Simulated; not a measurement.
# Fe4C4O12, PBE +U: a self-consistent calculation at fixed positions

Program: an electronic-structure code (development build), plane waves with its own PAW datasets. The cell matches entry 9016499 of the Crystallography Open Database, at 0.977 times its volume per atom.

## Input

Lengths are in Å, energies in eV and positions fractional. Keys for the starting density, mixing and convergence are left out.

```yaml
crystal:
  lattice:
    - [2.16872165, 1.25211432, 4.20648663]
    - [-2.16872165, 1.25211432, 4.20648663]
    - [0.0, -5.00845728, 8.41297326]
  atoms:
    - { symbol: Fe, position: [0.0, 0.0, 0.0] }
    - { symbol: Fe, position: [0.0, 0.0, 0.5] }
    - { symbol: Fe, position: [0.5, 0.5, 0.25] }
    - { symbol: Fe, position: [0.5, 0.5, 0.75] }
    - { symbol: C, position: [0.25, 0.25, 0.125] }
    - { symbol: C, position: [0.25, 0.25, 0.625] }
    - { symbol: C, position: [0.75, 0.75, 0.375] }
    - { symbol: C, position: [0.75, 0.75, 0.875] }
    - { symbol: O, position: [0.5392, 0.9608, 0.125] }
    - { symbol: O, position: [0.5392, 0.9608, 0.625] }
    - { symbol: O, position: [0.25, 0.5392, 0.4804] }
    - { symbol: O, position: [0.25, 0.5392, 0.9804] }
    - { symbol: O, position: [0.9608, 0.25, 0.2696] }
    - { symbol: O, position: [0.9608, 0.25, 0.7696] }
    - { symbol: O, position: [0.4608, 0.0392, 0.375] }
    - { symbol: O, position: [0.4608, 0.0392, 0.875] }
    - { symbol: O, position: [0.75, 0.4608, 0.0196] }
    - { symbol: O, position: [0.75, 0.4608, 0.5196] }
    - { symbol: O, position: [0.0392, 0.75, 0.2304] }
    - { symbol: O, position: [0.0392, 0.75, 0.7304] }
kpoints:
  mp_grid: { grid: [5, 5, 3], shift: [0.0, 0.0, 0.0] }
magnetization:
  spin_polarized: true
scf:
  occupations: { method: fermi_dirac }
hamiltonian:
  pseudopotentials: { kind: paw }
  xc: pbe
  hubbard:
    projectors: atomic
    sites: [{ species: Fe, l: d, u: 6.85, j: 0.88 }]
basis:
  ecutwfc: 420
```

## Result

- Free energy: -25709.6918 eV per cell, -1285.4846 eV per atom (its zero depends on the PAW datasets)
- Energy extrapolated to zero smearing: -25709.6918 eV per cell
- Valence electrons: 152
- k-points at the start of the run: 38 (the crystal's symmetry wasn't imposed)
- Spin: collinear
- Total spin moment of the cell: about 0.0 μB

Electrons near each atom are the smooth valence density's integral over a sphere (radii in Å: Fe 1.40, C 1.06, O 0.95). The spheres may overlap, only waves up to 11 Å⁻¹ are summed, and the values aren't ionic charges. The spin moments are the program's own, from other spheres that don't overlap.

| Atom | Electrons | Spin moment, μB |
|---|---|---|
| Fe 1 | 17.48 | -0.01 |
| Fe 2 | 17.48 | -0.01 |
| Fe 3 | 17.48 | 0.01 |
| Fe 4 | 17.48 | 0.01 |
| C 5 | 6.41 | 0.00 |
| C 6 | 6.41 | 0.00 |
| C 7 | 6.41 | 0.00 |
| C 8 | 6.41 | 0.00 |
| O 9 | 6.18 | 0.00 |
| O 10 | 6.18 | 0.00 |
| O 11 | 6.18 | -0.01 |
| O 12 | 6.18 | -0.01 |
| O 13 | 6.18 | 0.01 |
| O 14 | 6.18 | 0.01 |
| O 15 | 6.18 | 0.00 |
| O 16 | 6.18 | 0.00 |
| O 17 | 6.18 | -0.01 |
| O 18 | 6.18 | -0.01 |
| O 19 | 6.18 | 0.01 |
| O 20 | 6.18 | 0.01 |

Long-wave Fourier components of the smooth valence density, as its integral over the cell times exp(-iG·r), in electrons:

| h k l | d, Å | Re | Im |
|---|---|---|---|
| 1 1 0 | 3.228 | 29.2 | 0.00 |
| 1 0 2 | 3.228 | 29.2 | 0.00 |
| 0 1 2 | 3.228 | 29.2 | 0.00 |
| 1 1 4 | 2.416 | 53.8 | 0.00 |
| 2 1 2 | 2.416 | 53.7 | 0.00 |
| 1 2 2 | 2.416 | 53.7 | 0.00 |
| 0 1 -2 | 2.169 | 23.1 | 0.00 |
| 1 0 -2 | 2.169 | 23.1 | 0.00 |
| 1 -1 0 | 2.169 | 23.2 | 0.00 |
| 2 2 4 | 2.103 | -8.71 | 0.00 |
| 1 0 4 | 1.928 | 28.1 | 0.00 |
| 0 1 4 | 1.928 | -28.1 | 0.00 |
| 2 1 0 | 1.928 | 28.1 | 0.00 |
| 1 2 0 | 1.928 | -28.1 | 0.00 |

This state isn't known to be the ground state.
